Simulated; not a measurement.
# LaO2, r2SCAN: a self-consistent calculation at fixed positions

Program: an electronic-structure code (development build), plane waves with its own PAW datasets. The cell is a known structure type with other elements put in, at an estimated volume, with no exact symmetry. It was generated, and needn't be a real material.

## Input

Lengths are in Å, energies in eV and positions fractional. Keys for the starting density, mixing and convergence are left out.

```yaml
crystal:
  lattice:
    - [-0.01323855, 2.98061672, 2.89436348]
    - [2.91855388, 0.04579711, 2.83532783]
    - [2.87013897, 2.87316515, 0.09421202]
  atoms:
    - { symbol: La, position: [0.013667, 0.028926, 0.027162] }
    - { symbol: O, position: [0.310264, 0.160841, 0.301495] }
    - { symbol: O, position: [0.78871, 0.840646, 0.757591] }
kpoints:
  mp_grid: { grid: [5, 6, 6], shift: [0.0, 0.5, 0.5] }
magnetization:
  spin_polarized: false
scf:
  occupations: { method: fermi_dirac }
  lower_state_search: "off"
hamiltonian:
  pseudopotentials: { kind: paw }
  xc: r2scan
basis:
  ecutwfc: 500
```

## Result

- Free energy: -7404.5669 eV per cell, -2468.1890 eV per atom (its zero depends on the PAW datasets)
- Energy extrapolated to zero smearing: -7404.5067 eV per cell
- Valence electrons: 23
- k-points at the start of the run: 90
- Spin: not polarised

Electrons near each atom are the smooth valence density's integral over a sphere (radii in Å: La 1.40, O 0.95). The spheres may overlap, only waves up to 11 Å⁻¹ are summed, and the values aren't ionic charges.

| Atom | Electrons |
|---|---|
| La 1 | 8.28 |
| O 2 | 5.60 |
| O 3 | 5.60 |

Long-wave Fourier components of the smooth valence density, as its integral over the cell times exp(-iG·r), in electrons:

| h k l | d, Å | Re | Im |
|---|---|---|---|
| 1 0 0 | 3.386 | 4.23 | -0.22 |
| 1 1 1 | 3.367 | 1.39 | -0.41 |
| 0 1 0 | 3.293 | 9.78 | -0.88 |
| 0 0 1 | 3.221 | 3.20 | -0.53 |
| 1 0 1 | 2.900 | -3.90 | 3.15 |
| 0 1 1 | 2.900 | -4.36 | 0.20 |
| 1 1 0 | 2.815 | -3.78 | 1.42 |
| 2 1 1 | 2.076 | 5.61 | -5.26 |
| 1 -1 0 | 2.074 | 6.47 | -1.36 |
| 1 2 1 | 2.033 | 4.49 | -2.68 |
| 1 1 2 | 2.029 | 5.86 | -4.66 |
| 1 0 -1 | 2.007 | 7.52 | -0.65 |
| 0 1 -1 | 1.968 | 5.71 | 0.79 |
| 2 0 1 | 1.780 | 1.66 | -1.25 |

This state isn't known to be the ground state.
